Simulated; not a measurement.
# ScH, HSE06: a self-consistent calculation at fixed positions

Program: an electronic-structure code (development build), plane waves with its own PAW datasets. The cell is a known structure type with other elements put in, then strained and with its atoms displaced. It was generated, and needn't be a real material.

## Input

Lengths are in Å, energies in eV and positions fractional. Keys for the starting density, mixing and convergence are left out.

```yaml
crystal:
  lattice:
    - [0.026353, 2.258105, 2.188675]
    - [2.191738, 0.027309, 2.187718]
    - [2.180898, 2.246308, 0.03815]
  atoms:
    - { symbol: Sc, position: [0.032449, 0.995851, 0.04148] }
    - { symbol: H, position: [0.459585, 0.613673, 0.479809] }
kpoints:
  mp_grid: { grid: [4, 4, 4], shift: [0, 0, 0] }
magnetization:
  spin_polarized: false
scf:
  occupations: { method: fermi_dirac, width: 0.0609 }
hamiltonian:
  pseudopotentials: { kind: paw }
  xc: hse06
basis:
  ecutwfc: 420
```

## Result

The hybrid ran on the mesh above. Its free energy and density were then corrected to a 7×7×7 mesh, by adding the change that a PBE run showed between the two meshes.

- Free energy: -2152.2373 eV per cell, -1076.1187 eV per atom (its zero depends on the PAW datasets)
- Valence electrons: 12
- k-points at the start of the run: 36
- Spin: not polarised

Electrons near each atom are the smooth valence density's integral over a sphere (radii in Å: Sc 1.40, H 0.66). The spheres may overlap, only waves up to 11 Å⁻¹ are summed, and the values aren't ionic charges.

| Atom | Electrons |
|---|---|
| Sc 1 | 9.82 |
| H 2 | 0.70 |

Long-wave Fourier components of the smooth valence density, as its integral over the cell times exp(-iG·r), in electrons:

| h k l | d, Å | Re | Im |
|---|---|---|---|
| 1 1 1 | 2.568 | 4.39 | -2.13 |
| 1 0 0 | 2.526 | 4.69 | -1.26 |
| 0 1 0 | 2.526 | 4.94 | 0.57 |
| 0 0 1 | 2.508 | 4.57 | -1.47 |
| 1 0 1 | 2.238 | 4.65 | -1.84 |
| 0 1 1 | 2.173 | 4.80 | -1.35 |
| 1 1 0 | 2.169 | 4.89 | -1.04 |
| 2 1 1 | 1.571 | 2.45 | -1.64 |
| 1 1 2 | 1.564 | 2.34 | -1.79 |
| 1 -1 0 | 1.554 | 2.74 | -0.37 |
| 1 2 1 | 1.548 | 2.54 | -1.29 |
| 0 1 -1 | 1.544 | 2.69 | 0.53 |
| 1 0 -1 | 1.522 | 2.77 | 0.18 |
| 2 1 2 | 1.353 | 0.91 | -1.40 |

This state isn't known to be the ground state.
